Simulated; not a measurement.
# Te6Ho6, a composed functional: a self-consistent calculation at fixed positions

Program: an electronic-structure code (development build), plane waves with its own PAW datasets. The cell is a slab in vacuum. It was generated, and needn't be a real material.

## Input

Lengths are in Å, energies in eV and positions fractional. Keys for the starting density, mixing and convergence are left out.

```yaml
crystal:
  lattice:
    - [4.230984, 0.0, 0.0]
    - [-2.295562, -9.347249, 0.0]
    - [0.0, 0.0, 24.44757151]
  atoms:
    - { symbol: Te, position: [0.225561, 0.218374, 0.37785622] }
    - { symbol: Te, position: [0.540299, 0.851395, 0.43191886] }
    - { symbol: Te, position: [0.87824, 0.470357, 0.48729166] }
    - { symbol: Te, position: [0.177952, 0.103192, 0.54325308] }
    - { symbol: Te, position: [0.493304, 0.738794, 0.600348] }
    - { symbol: Te, position: [0.806123, 0.362702, 0.65231721] }
    - { symbol: Ho, position: [0.059502, 0.906777, 0.3476828] }
    - { symbol: Ho, position: [0.385303, 0.538728, 0.40861359] }
    - { symbol: Ho, position: [0.693397, 0.160702, 0.4630108] }
    - { symbol: Ho, position: [0.022033, 0.788548, 0.51727512] }
    - { symbol: Ho, position: [0.339086, 0.426016, 0.57097896] }
    - { symbol: Ho, position: [0.668401, 0.04715, 0.62607268] }
kpoints:
  mp_grid: { grid: [5, 2, 1], shift: [0.0, 0.0, 0.0] }
magnetization:
  spin_polarized: false
scf:
  occupations: { method: fermi_dirac }
  lower_state_search: "off"
hamiltonian:
  pseudopotentials: { kind: paw }
  xc: { exchange: { rpw86: 0.17, pbe: 0.83 }, correlation: pbe }
efield:
  axis: 3
  dipole_correction: true
  amplitude: 0.173
basis:
  ecutwfc: 420
```

## Result

- Free energy: -109915.3812 eV per cell, -9159.6151 eV per atom (its zero depends on the PAW datasets)
- Energy extrapolated to zero smearing: -109913.2975 eV per cell
- Valence electrons: 222
- k-points at the start of the run: 6
- Spin: not polarised

Electrons near each atom are the smooth valence density's integral over a sphere (radii in Å: Te 1.40, Ho 1.40). The spheres may overlap, only waves up to 11 Å⁻¹ are summed, and the values aren't ionic charges.

| Atom | Electrons |
|---|---|
| Te 1 | 14.25 |
| Te 2 | 14.36 |
| Te 3 | 14.40 |
| Te 4 | 14.38 |
| Te 5 | 14.27 |
| Te 6 | 14.20 |
| Ho 7 | 18.96 |
| Ho 8 | 19.01 |
| Ho 9 | 19.08 |
| Ho 10 | 19.04 |
| Ho 11 | 19.03 |
| Ho 12 | 18.99 |

Long-wave Fourier components of the smooth valence density, as its integral over the cell times exp(-iG·r), in electrons:

| h k l | d, Å | Re | Im |
|---|---|---|---|
| 0 0 1 | 24.448 | -183 | 0.62 |
| 0 0 2 | 12.224 | 90.5 | -1.42 |
| 0 1 0 | 9.347 | 11.8 | -7.57 |
| 0 1 1 | 8.731 | 4.65 | -4.66 |
| 0 1 -1 | 8.731 | -17.0 | 13.8 |
| 0 0 3 | 8.149 | -2.10 | 1.79 |
| 0 1 2 | 7.425 | -15.9 | 9.75 |
| 0 1 -2 | 7.425 | 4.73 | -5.95 |
| 0 1 3 | 6.143 | 11.7 | -3.60 |
| 0 1 -3 | 6.143 | 14.0 | -9.29 |
| 0 0 4 | 6.112 | -39.4 | -0.90 |
| 0 1 4 | 5.115 | 4.63 | -5.46 |
| 0 1 -4 | 5.115 | -20.6 | 16.5 |
| 0 0 5 | 4.889 | 30.6 | -1.25 |

This state isn't known to be the ground state.
